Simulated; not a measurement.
# Cl2Gd2F, a composed functional: a self-consistent calculation at fixed positions

Program: an electronic-structure code (development build), plane waves with its own PAW datasets. The cell is a known structure type with other elements put in, at an estimated volume. It was generated, and needn't be a real material.

## Input

Lengths are in Å, energies in eV and positions fractional. Keys for the starting density, mixing and convergence are left out.

```yaml
crystal:
  lattice:
    - [1.88492309, 3.26477969, 0.0]
    - [-1.88492309, 3.26477969, 0.0]
    - [0.0, 0.0, 9.47575632]
  atoms:
    - { symbol: Cl, position: [0.3333, 0.3334, 0.8343] }
    - { symbol: Cl, position: [0.6667, 0.6666, 0.1657] }
    - { symbol: Gd, position: [0.3333, 0.3334, 0.35475] }
    - { symbol: Gd, position: [0.6667, 0.6666, 0.64525] }
    - { symbol: F, position: [0.0, 0.0, 0.5] }
kpoints:
  mp_grid: { grid: [6, 6, 2], shift: [0.0, 0.0, 0.5] }
magnetization:
  spin_polarized: false
scf:
  occupations: { method: fermi_dirac }
  lower_state_search: "off"
hamiltonian:
  pseudopotentials: { kind: paw }
  xc: { exchange: { rpbe: 0.33, pbe: 0.67 }, correlation: pbe }
basis:
  ecutwfc: 420
```

## Result

- Free energy: -21636.2950 eV per cell, -4327.2590 eV per atom (its zero depends on the PAW datasets)
- Energy extrapolated to zero smearing: -21635.5024 eV per cell
- Valence electrons: 57
- k-points at the start of the run: 21
- Spin: not polarised

Electrons near each atom are the smooth valence density's integral over a sphere (radii in Å: Cl 1.28, Gd 1.40, F 0.96). The spheres may overlap, only waves up to 11 Å⁻¹ are summed, and the values aren't ionic charges.

| Atom | Electrons |
|---|---|
| Cl 1 | 6.23 |
| Cl 2 | 6.23 |
| Gd 3 | 15.95 |
| Gd 4 | 15.95 |
| F 5 | 6.70 |

Long-wave Fourier components of the smooth valence density, as its integral over the cell times exp(-iG·r), in electrons:

| h k l | d, Å | Re | Im |
|---|---|---|---|
| 0 0 1 | 9.476 | -20.7 | 0.00 |
| 0 0 2 | 4.738 | -5.87 | 0.00 |
| 0 1 0 | 3.265 | -9.74 | 0.00 |
| 1 1 0 | 3.265 | -9.72 | 0.00 |
| 1 0 0 | 3.265 | -9.72 | 0.00 |
| 0 0 3 | 3.159 | 7.19 | 0.00 |
| 0 1 1 | 3.087 | -9.90 | 0.00 |
| 0 1 -1 | 3.087 | 8.75 | 0.00 |
| 1 0 1 | 3.087 | -9.91 | 0.00 |
| 1 0 -1 | 3.087 | 8.75 | 0.00 |
| 1 1 1 | 3.087 | 8.75 | 0.00 |
| 1 1 -1 | 3.087 | -9.91 | 0.00 |
| 0 1 2 | 2.688 | 29.5 | 0.00 |
| 0 1 -2 | 2.688 | -11.5 | 0.00 |

This state isn't known to be the ground state.
